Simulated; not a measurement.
# Re2S2, a composed functional: a self-consistent calculation at fixed positions

Program: an electronic-structure code (development build), plane waves with its own PAW datasets. The cell is a known structure type with other elements put in, at an estimated volume. It was generated, and needn't be a real material.

## Input

Lengths are in Å, energies in eV and positions fractional. Keys for the starting density, mixing and convergence are left out.

```yaml
crystal:
  lattice:
    - [2.60524626, 2.47044993, 0.0]
    - [2.60524626, -2.47044993, 0.0]
    - [0.89663903, 0.0, -14.44479139]
  atoms:
    - { symbol: Re, position: [0.7213, 0.7213, 0.59435] }
    - { symbol: Re, position: [0.2787, 0.2787, 0.40565] }
    - { symbol: S, position: [0.2379, 0.2379, 0.5655] }
    - { symbol: S, position: [0.7621, 0.7621, 0.4345] }
kpoints:
  mp_grid: { grid: [5, 5, 2], shift: [0.5, 0.5, 0.5] }
magnetization:
  spin_polarized: false
scf:
  occupations: { method: fermi_dirac }
  lower_state_search: "off"
hamiltonian:
  pseudopotentials: { kind: paw }
  xc:
    exchange: { pbe: { weight: 1.0, kappa: 1.272, mu: 0.1314 } }
    correlation: lda
basis:
  ecutwfc: 420
```

## Result

- Free energy: -23449.9988 eV per cell, -5862.4997 eV per atom (its zero depends on the PAW datasets)
- Energy extrapolated to zero smearing: -23449.9156 eV per cell
- Valence electrons: 42
- k-points at the start of the run: 15
- Spin: not polarised

Electrons near each atom are the smooth valence density's integral over a sphere (radii in Å: Re 1.40, S 1.32). The spheres may overlap, only waves up to 11 Å⁻¹ are summed, and the values aren't ionic charges.

| Atom | Electrons |
|---|---|
| Re 1 | 13.53 |
| Re 2 | 13.53 |
| S 3 | 5.61 |
| S 4 | 5.61 |

Long-wave Fourier components of the smooth valence density, as its integral over the cell times exp(-iG·r), in electrons:

| h k l | d, Å | Re | Im |
|---|---|---|---|
| 0 0 1 | 14.445 | -34.7 | 0.00 |
| 0 0 2 | 7.222 | 17.1 | 0.00 |
| 0 0 3 | 4.815 | 1.84 | 0.00 |
| 0 0 4 | 3.611 | -14.4 | 0.00 |
| 0 1 0 | 3.582 | -2.95 | 0.00 |
| 1 0 0 | 3.582 | -2.95 | 0.00 |
| 0 1 1 | 3.512 | -5.39 | 0.00 |
| 1 0 1 | 3.512 | -5.39 | 0.00 |
| 0 1 -1 | 3.442 | 10.0 | 0.00 |
| 1 0 -1 | 3.442 | 10.0 | 0.00 |
| 0 1 2 | 3.265 | 11.0 | 0.00 |
| 1 0 2 | 3.265 | 11.0 | 0.00 |
| 0 1 -2 | 3.156 | -12.6 | 0.00 |
| 1 0 -2 | 3.156 | -12.6 | 0.00 |

This state isn't known to be the ground state.
